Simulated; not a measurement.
# F6FeSn, a composed functional: a self-consistent calculation at fixed positions

Program: an electronic-structure code (development build), plane waves with its own PAW datasets. The cell matches entry 1537432 of the Crystallography Open Database, at 1.044 times its volume per atom.

## Input

Lengths are in Å, energies in eV and positions fractional. Keys for the starting density, mixing and convergence are left out.

```yaml
crystal:
  lattice:
    - [2.67340713, 1.5434944, 4.75599637]
    - [-2.67340713, 1.5434944, 4.75599637]
    - [0.0, -3.0869888, 4.75599637]
  atoms:
    - { symbol: F, position: [0.421, 0.809, 0.019] }
    - { symbol: F, position: [0.019, 0.421, 0.809] }
    - { symbol: F, position: [0.809, 0.019, 0.421] }
    - { symbol: F, position: [0.579, 0.191, 0.981] }
    - { symbol: F, position: [0.981, 0.579, 0.191] }
    - { symbol: F, position: [0.191, 0.981, 0.579] }
    - { symbol: Fe, position: [0.5, 0.5, 0.5] }
    - { symbol: Sn, position: [0.0, 0.0, 0.0] }
kpoints:
  mp_grid: { grid: [4, 4, 4], shift: [0.0, 0.0, 0.0] }
magnetization:
  spin_polarized: false
scf:
  occupations: { method: fermi_dirac }
  lower_state_search: "off"
hamiltonian:
  pseudopotentials: { kind: paw }
  xc: { exchange: slater, correlation: pbe }
basis:
  ecutwfc: 420
```

## Result

- Free energy: -14915.8007 eV per cell, -1864.4751 eV per atom (its zero depends on the PAW datasets)
- Energy extrapolated to zero smearing: -14915.5099 eV per cell
- Valence electrons: 72
- k-points at the start of the run: 14
- Spin: not polarised

Electrons near each atom are the smooth valence density's integral over a sphere (radii in Å: F 0.96, Fe 1.40, Sn 1.40). The spheres may overlap, only waves up to 11 Å⁻¹ are summed, and the values aren't ionic charges.

| Atom | Electrons |
|---|---|
| F 1 | 6.60 |
| F 2 | 6.60 |
| F 3 | 6.60 |
| F 4 | 6.60 |
| F 5 | 6.60 |
| F 6 | 6.60 |
| Fe 7 | 14.51 |
| Sn 8 | 12.58 |

Long-wave Fourier components of the smooth valence density, as its integral over the cell times exp(-iG·r), in electrons:

| h k l | d, Å | Re | Im |
|---|---|---|---|
| 1 1 1 | 4.756 | -2.60 | 0.00 |
| 0 1 0 | 4.404 | 3.06 | 0.00 |
| 1 0 0 | 4.404 | 3.06 | 0.00 |
| 0 0 1 | 4.404 | 3.06 | 0.00 |
| 1 1 0 | 3.884 | 18.0 | 0.00 |
| 0 1 1 | 3.884 | 18.0 | 0.00 |
| 1 0 1 | 3.884 | 18.0 | 0.00 |
| 1 2 1 | 2.826 | 22.0 | 0.00 |
| 2 1 1 | 2.826 | 22.0 | 0.00 |
| 1 1 2 | 2.826 | 22.0 | 0.00 |
| 1 -1 0 | 2.673 | 4.38 | 0.00 |
| 0 1 -1 | 2.673 | 4.38 | 0.00 |
| 1 0 -1 | 2.673 | 4.38 | 0.00 |
| 2 2 1 | 2.429 | -7.85 | 0.00 |

This state isn't known to be the ground state.
